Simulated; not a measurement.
# Ce3Au3In3, r2SCAN: a self-consistent calculation at fixed positions

Program: an electronic-structure code (development build), plane waves with its own PAW datasets. The cell is strained, with displaced atoms. It was generated, and needn't be a real material.

## Input

Lengths are in Å, energies in eV and positions fractional. Keys for the starting density, mixing and convergence are left out.

```yaml
crystal:
  lattice:
    - [3.833283, 6.672905, 0.028354]
    - [-4.03839, 6.791323, 0.066675]
    - [-0.021187, 0.030333, 4.345127]
  atoms:
    - { symbol: Ce, position: [0.564716, 0.436638, 0.508732] }
    - { symbol: Ce, position: [0.394038, 0.030937, 0.468864] }
    - { symbol: Ce, position: [0.963722, 0.628924, 0.485359] }
    - { symbol: Au, position: [0.006963, 0.015287, 0.490424] }
    - { symbol: Au, position: [0.320617, 0.292398, 0.989756] }
    - { symbol: Au, position: [0.72737, 0.58402, 0.03941] }
    - { symbol: In, position: [0.236265, 0.710119, 0.952981] }
    - { symbol: In, position: [0.713819, 0.993213, 0.949391] }
    - { symbol: In, position: [0.018708, 0.290354, 0.968367] }
kpoints:
  mp_grid: { grid: [3, 3, 4], shift: [0.5, 0.5, 0.0] }
magnetization:
  spin_polarized: false
scf:
  occupations: { method: fermi_dirac }
  lower_state_search: "off"
hamiltonian:
  pseudopotentials: { kind: paw }
  xc: r2scan
basis:
  ecutwfc: 500
```

## Result

- Free energy: -76097.6330 eV per cell, -8455.2926 eV per atom (its zero depends on the PAW datasets)
- Energy extrapolated to zero smearing: -76097.2884 eV per cell
- Valence electrons: 132
- k-points at the start of the run: 19
- Spin: not polarised

Electrons near each atom are the smooth valence density's integral over a sphere (radii in Å: Ce 1.40, Au 1.40, In 1.40). The spheres may overlap, only waves up to 11 Å⁻¹ are summed, and the values aren't ionic charges.

| Atom | Electrons |
|---|---|
| Ce 1 | 9.26 |
| Ce 2 | 9.34 |
| Ce 3 | 9.32 |
| Au 4 | 17.82 |
| Au 5 | 18.19 |
| Au 6 | 18.16 |
| In 7 | 11.49 |
| In 8 | 11.51 |
| In 9 | 11.97 |

Long-wave Fourier components of the smooth valence density, as its integral over the cell times exp(-iG·r), in electrons:

| h k l | d, Å | Re | Im |
|---|---|---|---|
| 0 1 0 | 6.884 | -2.60 | -7.68 |
| 1 1 0 | 6.729 | -5.86 | -2.08 |
| 1 0 0 | 6.705 | 10.1 | -0.84 |
| 0 0 1 | 4.345 | 21.1 | 2.53 |
| 1 2 0 | 3.949 | 10.1 | 24.7 |
| 1 -1 0 | 3.934 | 22.0 | -8.51 |
| 2 1 0 | 3.848 | 22.6 | -10.4 |
| 0 1 1 | 3.700 | -18.9 | -3.40 |
| 1 1 1 | 3.673 | -27.9 | 3.46 |
| 0 1 -1 | 3.649 | -22.4 | -8.25 |
| 1 0 -1 | 3.648 | -13.0 | -0.63 |
| 1 0 1 | 3.644 | -6.16 | 0.74 |
| 1 1 -1 | 3.627 | -15.9 | -1.91 |
| 0 2 0 | 3.442 | 10.4 | -10.3 |

This state isn't known to be the ground state.
